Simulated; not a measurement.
# Co2ScSn, a composed functional: a self-consistent calculation at fixed positions

Program: an electronic-structure code (development build), plane waves with its own PAW datasets. The cell matches entry 1524743 of the Crystallography Open Database, at 0.992 times its volume per atom.

## Input

Lengths are in Å, energies in eV and positions fractional. Keys for the starting density, mixing and convergence are left out.

```yaml
crystal:
  lattice:
    - [0.0, 3.085617, 3.085617]
    - [3.085617, 0.0, 3.085617]
    - [3.085617, 3.085617, 0.0]
  atoms:
    - { symbol: Co, position: [0.25, 0.25, 0.25] }
    - { symbol: Co, position: [0.75, 0.75, 0.75] }
    - { symbol: Sc, position: [0.5, 0.5, 0.5] }
    - { symbol: Sn, position: [0.0, 0.0, 0.0] }
kpoints:
  mp_grid: { grid: [3, 3, 3], shift: [0, 0, 0] }
magnetization:
  spin_polarized: false
scf:
  occupations: { method: fermi_dirac }
hamiltonian:
  pseudopotentials: { kind: paw }
  xc: { preset: r2scan0, exx: 0.196 }
basis:
  ecutwfc: 500
```

## Result

The hybrid ran on the mesh above. Its free energy and density were then corrected to a 5×5×5 mesh, by adding the change that an r2SCAN run showed between the two meshes.

- Free energy: -18437.1381 eV per cell, -4609.2845 eV per atom (its zero depends on the PAW datasets)
- Valence electrons: 59
- k-points at the start of the run: 4
- Spin: not polarised

Electrons near each atom are the smooth valence density's integral over a sphere (radii in Å: Co 1.39, Sc 1.40, Sn 1.40). The spheres may overlap, only waves up to 11 Å⁻¹ are summed, and the values aren't ionic charges.

| Atom | Electrons |
|---|---|
| Co 1 | 16.90 |
| Co 2 | 16.90 |
| Sc 3 | 9.66 |
| Sn 4 | 12.42 |

Long-wave Fourier components of the smooth valence density, as its integral over the cell times exp(-iG·r), in electrons:

| h k l | d, Å | Re | Im |
|---|---|---|---|
| 0 0 1 | 3.563 | 2.12 | 0.00 |
| 0 1 0 | 3.563 | 2.12 | 0.00 |
| 1 0 0 | 3.563 | 2.12 | 0.00 |
| 1 1 1 | 3.563 | 2.12 | 0.00 |
| 0 1 1 | 3.086 | -10.9 | 0.00 |
| 1 0 1 | 3.086 | -10.9 | 0.00 |
| 1 1 0 | 3.086 | -10.9 | 0.00 |
| 0 1 -1 | 2.182 | 30.9 | 0.00 |
| 1 0 -1 | 2.182 | 30.9 | 0.00 |
| 1 1 2 | 2.182 | 30.9 | 0.00 |
| 1 2 1 | 2.182 | 30.9 | 0.00 |
| 1 -1 0 | 2.182 | 30.9 | 0.00 |
| 2 1 1 | 2.182 | 30.9 | 0.00 |
| 0 1 2 | 1.861 | 1.09 | 0.00 |

This state isn't known to be the ground state.
